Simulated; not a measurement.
# CaSnB2O6, r2SCANh: a self-consistent calculation at fixed positions

Program: an electronic-structure code (development build), plane waves with its own PAW datasets. The cell matches entry 9009324 of the Crystallography Open Database, at 1.016 times its volume per atom.

## Input

Lengths are in Å, energies in eV and positions fractional. Keys for the starting density, mixing and convergence are left out.

```yaml
crystal:
  lattice:
    - [2.441875, 4.22945, 0.0]
    - [-2.441875, 4.22945, 0.0]
    - [-2.441875, 1.409813, 5.38841]
  atoms:
    - { symbol: Ca, position: [0.0, 0.0, 0.0] }
    - { symbol: Sn, position: [0.5, 0.0, 0.5] }
    - { symbol: B, position: [0.2395, 0.521, 0.7185] }
    - { symbol: B, position: [0.7605, 0.479, 0.2815] }
    - { symbol: O, position: [0.508, 0.219, 0.7251] }
    - { symbol: O, position: [0.273, 0.7829, 0.7251] }
    - { symbol: O, position: [0.9441, 0.5479, 0.7251] }
    - { symbol: O, position: [0.492, 0.781, 0.2749] }
    - { symbol: O, position: [0.727, 0.2171, 0.2749] }
    - { symbol: O, position: [0.0559, 0.4521, 0.2749] }
kpoints:
  mp_grid: { grid: [3, 3, 2], shift: [0, 0, 0] }
magnetization:
  spin_polarized: false
scf:
  occupations: { method: fermi_dirac, width: 0.0387 }
hamiltonian:
  pseudopotentials: { kind: paw }
  xc: r2scanh
basis:
  ecutwfc: 500
```

## Result

The hybrid ran on the mesh above. Its free energy and density were then corrected to a 5×5×4 mesh, by adding the change that an r2SCAN run showed between the two meshes.

- Free energy: -11594.5603 eV per cell, -1159.4560 eV per atom (its zero depends on the PAW datasets)
- Valence electrons: 66
- k-points at the start of the run: 10
- Spin: not polarised

Electrons near each atom are the smooth valence density's integral over a sphere (radii in Å: Ca 1.40, Sn 1.40, B 1.15, O 0.95). The spheres may overlap, only waves up to 11 Å⁻¹ are summed, and the values aren't ionic charges.

| Atom | Electrons |
|---|---|
| Ca 1 | 8.46 |
| Sn 2 | 12.62 |
| B 3 | 5.21 |
| B 4 | 5.21 |
| O 5 | 5.94 |
| O 6 | 5.94 |
| O 7 | 5.94 |
| O 8 | 5.94 |
| O 9 | 5.94 |
| O 10 | 5.94 |

Long-wave Fourier components of the smooth valence density, as its integral over the cell times exp(-iG·r), in electrons:

| h k l | d, Å | Re | Im |
|---|---|---|---|
| 0 0 1 | 5.388 | -9.37 | 0.00 |
| 0 1 1 | 4.092 | -4.81 | 0.00 |
| 1 0 0 | 4.092 | -4.81 | 0.00 |
| 1 1 0 | 4.092 | -4.81 | 0.00 |
| 1 0 -1 | 3.747 | 7.28 | 0.00 |
| 0 1 0 | 3.747 | 7.28 | 0.00 |
| 1 1 1 | 3.747 | 7.28 | 0.00 |
| 0 1 2 | 2.922 | 20.9 | 0.00 |
| 1 0 1 | 2.922 | 20.9 | 0.00 |
| 1 1 -1 | 2.922 | 20.9 | 0.00 |
| 0 0 2 | 2.694 | -13.5 | 0.00 |
| 0 1 -1 | 2.569 | 1.49 | 0.00 |
| 1 0 -2 | 2.569 | 1.49 | 0.00 |
| 1 1 2 | 2.569 | 1.49 | 0.00 |

This state isn't known to be the ground state.
